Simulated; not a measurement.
# Cd2C2O6Zn, PBE with spin-orbit coupling: a self-consistent calculation at fixed positions

Program: an electronic-structure code (development build), plane waves with its own PAW datasets. The cell is a crystal's, with a point defect. It was generated, and needn't be a real material.

## Input

Lengths are in Å, energies in eV and positions fractional. Keys for the starting density, mixing and convergence are left out.

```yaml
crystal:
  lattice:
    - [2.591802, 4.503104, 0.004503]
    - [-2.598288, 4.506849, 0.003663]
    - [-2.595199, 1.508733, 5.707923]
  atoms:
    - { symbol: Cd, position: [0.004149, 0.987971, 0.97261] }
    - { symbol: Cd, position: [0.49236, 0.021511, 0.505215] }
    - { symbol: C, position: [0.232165, 0.497223, 0.771453] }
    - { symbol: C, position: [0.750808, 0.530587, 0.247202] }
    - { symbol: O, position: [0.507027, 0.244347, 0.753545] }
    - { symbol: O, position: [0.2911, 0.746338, 0.76586] }
    - { symbol: O, position: [0.002431, 0.497152, 0.766421] }
    - { symbol: O, position: [0.512375, 0.766857, 0.235083] }
    - { symbol: O, position: [0.716889, 0.259227, 0.261632] }
    - { symbol: O, position: [0.990237, 0.553052, 0.215845] }
    - { symbol: Zn, position: [0.747257, 0.364667, 0.546974] }
kpoints:
  mp_grid: { grid: [4, 5, 3], shift: [0.0, 0.5, 0.0] }
magnetization:
  noncollinear: true
  spin_orbit: true
scf:
  occupations: { method: fermi_dirac }
hamiltonian:
  pseudopotentials: { kind: paw_fr }
  xc: pbe
total_charge: 1
basis:
  ecutwfc: 420
```

## Result

- Free energy: -23741.0111 eV per cell, -2158.2737 eV per atom (its zero depends on the PAW datasets)
- Energy extrapolated to zero smearing: -23740.9865 eV per cell
- Valence electrons: 95
- k-points at the start of the run: 31
- Spin: spinor wavefunctions, with every site's spin moment under 0.01 μB

Electrons near each atom are the smooth valence density's integral over a sphere (radii in Å: Cd 1.40, C 1.06, O 0.95, Zn 1.40). The spheres may overlap, only waves up to 11 Å⁻¹ are summed, and the values aren't ionic charges.

| Atom | Electrons |
|---|---|
| Cd 1 | 18.59 |
| Cd 2 | 18.50 |
| C 3 | 5.34 |
| C 4 | 5.89 |
| O 5 | 5.79 |
| O 6 | 5.67 |
| O 7 | 6.02 |
| O 8 | 6.07 |
| O 9 | 5.67 |
| O 10 | 5.86 |
| Zn 11 | 11.98 |

Long-wave Fourier components of the smooth valence density, as its integral over the cell times exp(-iG·r), in electrons:

| h k l | d, Å | Re | Im |
|---|---|---|---|
| 0 0 1 | 5.707 | -7.28 | 6.62 |
| 1 1 0 | 4.355 | 5.75 | -3.08 |
| 0 1 1 | 4.353 | 8.35 | 13.0 |
| 1 0 0 | 4.348 | -2.22 | 9.62 |
| 1 1 1 | 3.990 | 12.1 | 10.5 |
| 0 1 0 | 3.982 | 10.0 | -6.09 |
| 1 0 -1 | 3.977 | 19.1 | -11.9 |
| 0 1 2 | 3.102 | 31.2 | -0.62 |
| 1 0 1 | 3.101 | 39.1 | -6.82 |
| 1 1 -1 | 3.100 | 28.1 | 0.31 |
| 0 0 2 | 2.853 | 3.06 | -0.49 |
| 1 1 2 | 2.728 | 1.50 | 0.80 |
| 0 1 -1 | 2.724 | -0.01 | 8.93 |
| 1 0 -2 | 2.722 | -4.07 | 0.19 |

This state isn't known to be the ground state.
